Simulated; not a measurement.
# Ti2Gd4O8, PBE: a self-consistent calculation at fixed positions

Program: an electronic-structure code (development build), plane waves with its own PAW datasets. The cell is a known structure type with other elements put in, then strained and with its atoms displaced. It was generated, and needn't be a real material.

## Input

Lengths are in Å, energies in eV and positions fractional. Keys for the starting density, mixing and convergence are left out.

```yaml
crystal:
  lattice:
    - [-0.156146, 4.820966, 4.928828]
    - [4.985083, -0.019804, 4.792486]
    - [5.171389, 4.870929, -0.20611]
  atoms:
    - { symbol: Ti, position: [0.116299, 0.108644, 0.145096] }
    - { symbol: Ti, position: [0.868396, 0.858849, 0.876547] }
    - { symbol: Gd, position: [0.496022, 0.490652, 0.51908] }
    - { symbol: Gd, position: [0.992966, 0.519785, 0.516661] }
    - { symbol: Gd, position: [0.517315, 0.488267, 0.993687] }
    - { symbol: Gd, position: [0.48163, 0.003534, 0.505547] }
    - { symbol: O, position: [0.265922, 0.269688, 0.259271] }
    - { symbol: O, position: [0.272978, 0.721584, 0.74096] }
    - { symbol: O, position: [0.295813, 0.23759, 0.700424] }
    - { symbol: O, position: [0.748104, 0.263556, 0.758708] }
    - { symbol: O, position: [0.755484, 0.267447, 0.221183] }
    - { symbol: O, position: [0.728526, 0.70819, 0.736307] }
    - { symbol: O, position: [0.265683, 0.698453, 0.27997] }
    - { symbol: O, position: [0.75512, 0.750477, 0.276885] }
kpoints:
  mp_grid: { grid: [3, 3, 3], shift: [0.5, 0.5, 0.0] }
magnetization:
  spin_polarized: false
scf:
  occupations: { method: fermi_dirac }
  lower_state_search: "off"
hamiltonian:
  pseudopotentials: { kind: paw }
  xc: pbe
basis:
  ecutwfc: 420
```

## Result

- Free energy: -46855.0893 eV per cell, -3346.7921 eV per atom (its zero depends on the PAW datasets)
- Energy extrapolated to zero smearing: -46853.4156 eV per cell
- Valence electrons: 144
- k-points at the start of the run: 14
- Spin: not polarised

Electrons near each atom are the smooth valence density's integral over a sphere (radii in Å: Ti 1.40, Gd 1.40, O 0.95). The spheres may overlap, only waves up to 11 Å⁻¹ are summed, and the values aren't ionic charges.

| Atom | Electrons |
|---|---|
| Ti 1 | 10.40 |
| Ti 2 | 10.33 |
| Gd 3 | 15.94 |
| Gd 4 | 15.97 |
| Gd 5 | 15.98 |
| Gd 6 | 15.95 |
| O 7 | 5.59 |
| O 8 | 5.59 |
| O 9 | 5.63 |
| O 10 | 5.59 |
| O 11 | 5.58 |
| O 12 | 5.69 |
| O 13 | 5.61 |
| O 14 | 5.56 |

Long-wave Fourier components of the smooth valence density, as its integral over the cell times exp(-iG·r), in electrons:

| h k l | d, Å | Re | Im |
|---|---|---|---|
| 0 0 1 | 5.923 | -20.4 | 3.54 |
| 1 0 0 | 5.843 | -19.8 | 1.17 |
| 0 1 0 | 5.646 | -21.4 | 0.50 |
| 1 1 1 | 5.614 | 21.5 | -2.10 |
| 0 1 1 | 5.147 | -1.38 | -6.48 |
| 1 1 0 | 4.955 | 0.67 | 1.21 |
| 1 0 1 | 4.855 | -0.76 | 2.46 |
| 1 0 -1 | 3.697 | 17.5 | 10.7 |
| 1 1 2 | 3.541 | -17.1 | 2.69 |
| 1 -1 0 | 3.523 | 16.5 | -6.70 |
| 0 1 -1 | 3.492 | 15.9 | 1.79 |
| 1 2 1 | 3.455 | -16.7 | 1.74 |
| 2 1 1 | 3.444 | -16.6 | -0.91 |
| 0 1 2 | 3.145 | -33.5 | 2.73 |

This state isn't known to be the ground state.
